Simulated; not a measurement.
# Ni4Lu2, PBE: a self-consistent calculation at fixed positions

Program: an electronic-structure code (development build), plane waves with its own PAW datasets. The cell is a known structure type with other elements put in, then strained and with its atoms displaced. It was generated, and needn't be a real material.

## Input

Lengths are in Å, energies in eV and positions fractional. Keys for the starting density, mixing and convergence are left out.

```yaml
crystal:
  lattice:
    - [-0.081978, 3.62496, 3.672617]
    - [3.705192, -0.080841, 3.671481]
    - [3.619963, 3.538594, 0.004388]
  atoms:
    - { symbol: Ni, position: [0.56268, 0.704295, 0.57421] }
    - { symbol: Ni, position: [0.12918, 0.609025, 0.660402] }
    - { symbol: Ni, position: [0.646269, 0.595996, 0.088898] }
    - { symbol: Ni, position: [0.689723, 0.092918, 0.61457] }
    - { symbol: Lu, position: [0.116433, 0.922528, 0.01359] }
    - { symbol: Lu, position: [0.313655, 0.1982, 0.259622] }
kpoints:
  mp_grid: { grid: [4, 4, 4], shift: [0.0, 0.0, 0.5] }
magnetization:
  spin_polarized: false
scf:
  occupations: { method: fermi_dirac }
  lower_state_search: "off"
hamiltonian:
  pseudopotentials: { kind: paw }
  xc: pbe
basis:
  ecutwfc: 420
```

## Result

- Free energy: -52824.9707 eV per cell, -8804.1618 eV per atom (its zero depends on the PAW datasets)
- Energy extrapolated to zero smearing: -52824.9002 eV per cell
- Valence electrons: 122
- k-points at the start of the run: 32
- Spin: not polarised

Electrons near each atom are the smooth valence density's integral over a sphere (radii in Å: Ni 1.38, Lu 1.40). The spheres may overlap, only waves up to 11 Å⁻¹ are summed, and the values aren't ionic charges.

| Atom | Electrons |
|---|---|
| Ni 1 | 17.85 |
| Ni 2 | 17.64 |
| Ni 3 | 17.68 |
| Ni 4 | 17.57 |
| Lu 5 | 23.06 |
| Lu 6 | 23.07 |

Long-wave Fourier components of the smooth valence density, as its integral over the cell times exp(-iG·r), in electrons:

| h k l | d, Å | Re | Im |
|---|---|---|---|
| 1 0 0 | 4.296 | -11.8 | -10.8 |
| 0 1 0 | 4.295 | 8.17 | 15.4 |
| 1 1 1 | 4.170 | -2.21 | -5.63 |
| 0 0 1 | 4.163 | -1.78 | 0.26 |
| 0 1 1 | 3.701 | -15.2 | 1.06 |
| 1 1 0 | 3.670 | 0.57 | -3.48 |
| 1 0 1 | 3.619 | 2.97 | -1.47 |
| 1 -1 0 | 2.649 | 14.3 | -10.5 |
| 1 2 1 | 2.607 | 30.1 | 13.2 |
| 1 0 -1 | 2.605 | 26.9 | -17.5 |
| 2 1 1 | 2.579 | 21.4 | -31.2 |
| 0 1 -1 | 2.575 | 22.9 | 7.97 |
| 1 1 2 | 2.530 | 31.4 | -26.8 |
| 0 2 1 | 2.254 | 22.0 | 31.3 |

This state isn't known to be the ground state.
